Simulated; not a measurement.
# Ba2O6NaRu, r2SCAN with spin-orbit coupling: a self-consistent calculation at fixed positions

Program: an electronic-structure code (development build), plane waves with its own PAW datasets. The cell is a known structure type with other elements put in, then strained and with its atoms displaced. It was generated, and needn't be a real material.

## Input

Lengths are in Å, energies in eV and positions fractional. Keys for the starting density, mixing and convergence are left out.

```yaml
crystal:
  lattice:
    - [-0.001686, 4.224946, 4.235502]
    - [4.262473, 0.003657, 4.230159]
    - [4.235763, 4.192893, 0.030367]
  atoms:
    - { symbol: Ba, position: [0.264207, 0.226081, 0.243756] }
    - { symbol: Ba, position: [0.755496, 0.760316, 0.736054] }
    - { symbol: O, position: [0.814757, 0.205285, 0.243996] }
    - { symbol: O, position: [0.259274, 0.745553, 0.247637] }
    - { symbol: O, position: [0.196206, 0.808314, 0.815636] }
    - { symbol: O, position: [0.774881, 0.215804, 0.774283] }
    - { symbol: O, position: [0.253945, 0.191623, 0.77747] }
    - { symbol: O, position: [0.799786, 0.759018, 0.238218] }
    - { symbol: Na, position: [0.528869, 0.484919, 0.479054] }
    - { symbol: Ru, position: [0.013929, 0.023821, 0.006596] }
kpoints:
  mp_grid: { grid: [4, 4, 4], shift: [0.5, 0.5, 0.5] }
magnetization:
  noncollinear: true
  spin_orbit: true
scf:
  occupations: { method: fermi_dirac }
hamiltonian:
  pseudopotentials: { kind: paw_fr }
  xc: r2scan
basis:
  ecutwfc: 500
```

## Result

- Free energy: -22689.1212 eV per cell, -2268.9121 eV per atom (its zero depends on the PAW datasets)
- Energy extrapolated to zero smearing: -22689.0271 eV per cell
- Valence electrons: 81
- k-points at the start of the run: 32
- Spin: spinor wavefunctions, with every site's spin moment under 0.01 μB

Electrons near each atom are the smooth valence density's integral over a sphere (radii in Å: Ba 1.40, O 0.95, Na 1.40, Ru 1.40). The spheres may overlap, only waves up to 11 Å⁻¹ are summed, and the values aren't ionic charges.

| Atom | Electrons |
|---|---|
| Ba 1 | 7.32 |
| Ba 2 | 7.32 |
| O 3 | 5.74 |
| O 4 | 5.62 |
| O 5 | 5.77 |
| O 6 | 5.61 |
| O 7 | 5.78 |
| O 8 | 5.61 |
| Na 9 | 8.61 |
| Ru 10 | 16.81 |

Long-wave Fourier components of the smooth valence density, as its integral over the cell times exp(-iG·r), in electrons:

| h k l | d, Å | Re | Im |
|---|---|---|---|
| 1 0 0 | 4.894 | 10.6 | -0.04 |
| 1 1 1 | 4.891 | 8.42 | -4.43 |
| 0 1 0 | 4.885 | 12.8 | -2.06 |
| 0 0 1 | 4.844 | 9.15 | -2.29 |
| 0 1 1 | 4.250 | 20.5 | 2.00 |
| 1 1 0 | 4.218 | 19.1 | -3.72 |
| 1 0 1 | 4.207 | 18.2 | -4.64 |
| 1 2 1 | 3.002 | 15.1 | -0.11 |
| 1 -1 0 | 3.000 | 15.3 | -2.84 |
| 2 1 1 | 2.991 | 13.3 | -3.54 |
| 1 0 -1 | 2.985 | 15.4 | -3.78 |
| 1 1 2 | 2.980 | 14.6 | 2.73 |
| 0 1 -1 | 2.966 | 14.2 | -3.51 |
| 0 2 1 | 2.566 | -2.13 | -2.41 |

A later search on this cell and these settings reached a state 8.3 meV per atom lower, so the state above isn't the ground state.
